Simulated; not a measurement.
# Ag2Sn2Dy2, PBE: a self-consistent calculation at fixed positions

Program: an electronic-structure code (development build), plane waves with its own PAW datasets. The cell is strained, with displaced atoms. It was generated, and needn't be a real material.

## Input

Lengths are in Å, energies in eV and positions fractional. Keys for the starting density, mixing and convergence are left out.

```yaml
crystal:
  lattice:
    - [4.736272, -0.051129, 0.023913]
    - [-2.412415, 4.117671, -0.146576]
    - [0.037502, -0.243772, 7.449951]
  atoms:
    - { symbol: Ag, position: [0.662897, 0.304987, 0.327368] }
    - { symbol: Ag, position: [0.37262, 0.693299, 0.796601] }
    - { symbol: Sn, position: [0.663661, 0.256065, 0.730741] }
    - { symbol: Sn, position: [0.314194, 0.588931, 0.205417] }
    - { symbol: Dy, position: [0.976806, 0.967796, 0.959646] }
    - { symbol: Dy, position: [0.03654, 0.082469, 0.52766] }
kpoints:
  mp_grid: { grid: [5, 5, 3], shift: [0.5, 0.5, 0.0] }
magnetization:
  spin_polarized: false
scf:
  occupations: { method: fermi_dirac }
  lower_state_search: "off"
hamiltonian:
  pseudopotentials: { kind: paw }
  xc: pbe
basis:
  ecutwfc: 420
```

## Result

- Free energy: -48434.4556 eV per cell, -8072.4093 eV per atom (its zero depends on the PAW datasets)
- Energy extrapolated to zero smearing: -48433.6704 eV per cell
- Valence electrons: 106
- k-points at the start of the run: 38
- Spin: not polarised

Electrons near each atom are the smooth valence density's integral over a sphere (radii in Å: Ag 1.40, Sn 1.40, Dy 1.40). The spheres may overlap, only waves up to 11 Å⁻¹ are summed, and the values aren't ionic charges.

| Atom | Electrons |
|---|---|
| Ag 1 | 18.11 |
| Ag 2 | 18.35 |
| Sn 3 | 12.61 |
| Sn 4 | 12.29 |
| Dy 5 | 17.96 |
| Dy 6 | 17.98 |

Long-wave Fourier components of the smooth valence density, as the integral over the cell of the density times exp(-iG·r), in electrons:

| h k l | d, Å | Re | Im |
|---|---|---|---|
| 0 0 1 | 7.438 | -1.50 | 9.39 |
| 1 -1 0 | 4.135 | 3.60 | 9.91 |
| 0 1 0 | 4.085 | 8.63 | -9.42 |
| 1 0 0 | 4.060 | 2.11 | 0.21 |
| 0 0 2 | 3.719 | -11.4 | 14.5 |
| 0 1 -1 | 3.683 | 9.86 | 9.92 |
| 1 -1 1 | 3.679 | -5.17 | 8.93 |
| 1 0 -1 | 3.601 | -3.97 | -8.53 |
| 1 -1 -1 | 3.553 | 11.7 | 5.69 |
| 1 0 1 | 3.527 | 4.26 | -4.99 |
| 0 1 1 | 3.486 | -9.76 | 34.1 |
| 0 1 -2 | 2.844 | 31.9 | -2.56 |
| 1 -1 2 | 2.823 | 43.6 | -8.43 |
| 1 0 -2 | 2.777 | 45.5 | 5.27 |

This state isn't known to be the ground state. Spin polarisation was switched off, and a magnetic state may lie much lower.
